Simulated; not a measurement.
# Tl2S4Cr2Os2Sb4, PBE: a self-consistent calculation at fixed positions

Program: an electronic-structure code (development build), plane waves with its own PAW datasets. The cell is a stack of two films. It was generated, and needn't be a real material.

## Input

Lengths are in Å, energies in eV and positions fractional. Keys for the starting density, mixing and convergence are left out.

```yaml
crystal:
  lattice:
    - [6.891408, 0.015348, 0.19381]
    - [0.415859, -3.315502, -0.000164]
    - [0.394948, 0.04979, 13.989932]
  atoms:
    - { symbol: Tl, position: [0.817183, 0.994539, 0.09502] }
    - { symbol: Tl, position: [0.758887, 0.525189, 0.351919] }
    - { symbol: S, position: [0.473507, 0.67895, 0.15249] }
    - { symbol: S, position: [0.411845, 0.221202, 0.412735] }
    - { symbol: Cr, position: [0.325958, 0.245095, 0.049699] }
    - { symbol: Cr, position: [0.271376, 0.785536, 0.311122] }
    - { symbol: S, position: [0.126032, 0.339122, 0.207388] }
    - { symbol: S, position: [0.069638, 0.886321, 0.468677] }
    - { symbol: Os, position: [0.896046, 0.079713, 0.657704] }
    - { symbol: Os, position: [0.392172, 0.586478, 0.861116] }
    - { symbol: Sb, position: [0.063686, 0.078782, 0.809007] }
    - { symbol: Sb, position: [0.73258, 0.092998, 0.913682] }
    - { symbol: Sb, position: [0.569791, 0.583338, 0.709763] }
    - { symbol: Sb, position: [0.223447, 0.567859, 0.599553] }
kpoints:
  mp_grid: { grid: [3, 5, 2], shift: [0.0, 0.0, 0.5] }
magnetization:
  spin_polarized: false
scf:
  occupations: { method: fermi_dirac }
  lower_state_search: "off"
hamiltonian:
  pseudopotentials: { kind: paw }
  xc: pbe
basis:
  ecutwfc: 420
```

## Result

- Free energy: -81952.3496 eV per cell, -5853.7393 eV per atom (its zero depends on the PAW datasets)
- Energy extrapolated to zero smearing: -81952.0982 eV per cell
- Valence electrons: 170
- k-points at the start of the run: 15
- Spin: not polarised

Electrons near each atom are the smooth valence density's integral over a sphere (radii in Å: Tl 1.40, S 1.32, Cr 1.40, Os 1.40, Sb 1.40). The spheres may overlap, only waves up to 11 Å⁻¹ are summed, and the values aren't ionic charges.

| Atom | Electrons |
|---|---|
| Tl 1 | 11.32 |
| Tl 2 | 11.20 |
| S 3 | 5.29 |
| S 4 | 5.29 |
| Cr 5 | 12.98 |
| Cr 6 | 13.27 |
| S 7 | 5.28 |
| S 8 | 5.33 |
| Os 9 | 14.73 |
| Os 10 | 14.71 |
| Sb 11 | 13.26 |
| Sb 12 | 13.18 |
| Sb 13 | 13.29 |
| Sb 14 | 13.15 |

Long-wave Fourier components of the smooth valence density, as its integral over the cell times exp(-iG·r), in electrons:

| h k l | d, Å | Re | Im |
|---|---|---|---|
| 0 0 1 | 13.973 | 8.80 | 20.1 |
| 0 0 2 | 6.987 | -16.2 | 3.51 |
| 1 0 0 | 6.832 | -2.34 | -11.5 |
| 1 0 1 | 6.279 | -19.6 | 10.1 |
| 1 0 -1 | 6.004 | -6.25 | 2.99 |
| 1 0 2 | 5.029 | -1.72 | -10.5 |
| 1 0 -2 | 4.752 | -2.57 | 9.60 |
| 0 0 3 | 4.658 | 15.9 | -4.87 |
| 1 0 3 | 3.954 | 5.25 | 14.9 |
| 1 0 -3 | 3.751 | -13.4 | 6.19 |
| 0 0 4 | 3.493 | -33.6 | -14.8 |
| 2 0 0 | 3.416 | -22.7 | 16.0 |
| 2 0 1 | 3.362 | 5.69 | 34.1 |
| 0 1 0 | 3.316 | 2.08 | -0.27 |

This state isn't known to be the ground state.
